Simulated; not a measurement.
# Br6Rh2, LDA: a self-consistent calculation at fixed positions

Program: an electronic-structure code (development build), plane waves with its own PAW datasets. The cell is a known structure type with other elements put in, at an estimated volume. It was generated, and needn't be a real material.

## Input

Lengths are in Å, energies in eV and positions fractional. Keys for the starting density, mixing and convergence are left out.

```yaml
crystal:
  lattice:
    - [3.18781, 5.518393, 0.0]
    - [3.18781, -5.518393, 0.0]
    - [2.124924, 0.0, -6.101939]
  atoms:
    - { symbol: Br, position: [0.226, 0.226, 0.781] }
    - { symbol: Br, position: [0.774, 0.774, 0.219] }
    - { symbol: Br, position: [0.425, 0.075, 0.219] }
    - { symbol: Br, position: [0.925, 0.575, 0.781] }
    - { symbol: Br, position: [0.575, 0.925, 0.781] }
    - { symbol: Br, position: [0.075, 0.425, 0.219] }
    - { symbol: Rh, position: [0.167, 0.833, 0.0] }
    - { symbol: Rh, position: [0.833, 0.167, 0.0] }
kpoints:
  mp_grid: { grid: [4, 4, 3], shift: [0.0, 0.0, 0.5] }
magnetization:
  spin_polarized: false
scf:
  occupations: { method: fermi_dirac }
  lower_state_search: "off"
hamiltonian:
  pseudopotentials: { kind: paw }
  xc: lda
basis:
  ecutwfc: 420
```

## Result

- Free energy: -28723.7500 eV per cell, -3590.4687 eV per atom (its zero depends on the PAW datasets)
- Energy extrapolated to zero smearing: -28723.7484 eV per cell
- Valence electrons: 76
- k-points at the start of the run: 17
- Spin: not polarised

Electrons near each atom are the smooth valence density's integral over a sphere (radii in Å: Br 1.40, Rh 1.40). The spheres may overlap, only waves up to 11 Å⁻¹ are summed, and the values aren't ionic charges.

| Atom | Electrons |
|---|---|
| Br 1 | 6.09 |
| Br 2 | 6.09 |
| Br 3 | 6.10 |
| Br 4 | 6.10 |
| Br 5 | 6.10 |
| Br 6 | 6.10 |
| Rh 7 | 16.38 |
| Rh 8 | 16.38 |

Long-wave Fourier components of the smooth valence density, as its integral over the cell times exp(-iG·r), in electrons:

| h k l | d, Å | Re | Im |
|---|---|---|---|
| 0 0 1 | 6.102 | 36.4 | 0.00 |
| 1 -1 0 | 5.518 | -16.5 | 0.00 |
| 0 1 0 | 5.286 | 15.8 | 0.00 |
| 1 0 0 | 5.286 | 15.8 | 0.00 |
| 0 1 1 | 4.727 | 14.7 | 0.00 |
| 1 0 1 | 4.727 | 14.7 | 0.00 |
| 1 -1 1 | 4.093 | -13.3 | 0.00 |
| 1 -1 -1 | 4.093 | -13.3 | 0.00 |
| 0 1 -1 | 3.523 | 11.4 | 0.00 |
| 1 0 -1 | 3.523 | 11.4 | 0.00 |
| 1 1 1 | 3.140 | 20.4 | 0.00 |
| 1 -2 0 | 3.139 | -21.2 | 0.00 |
| 2 -1 0 | 3.139 | -21.2 | 0.00 |
| 0 1 2 | 3.051 | 10.0 | 0.00 |

This state isn't known to be the ground state.
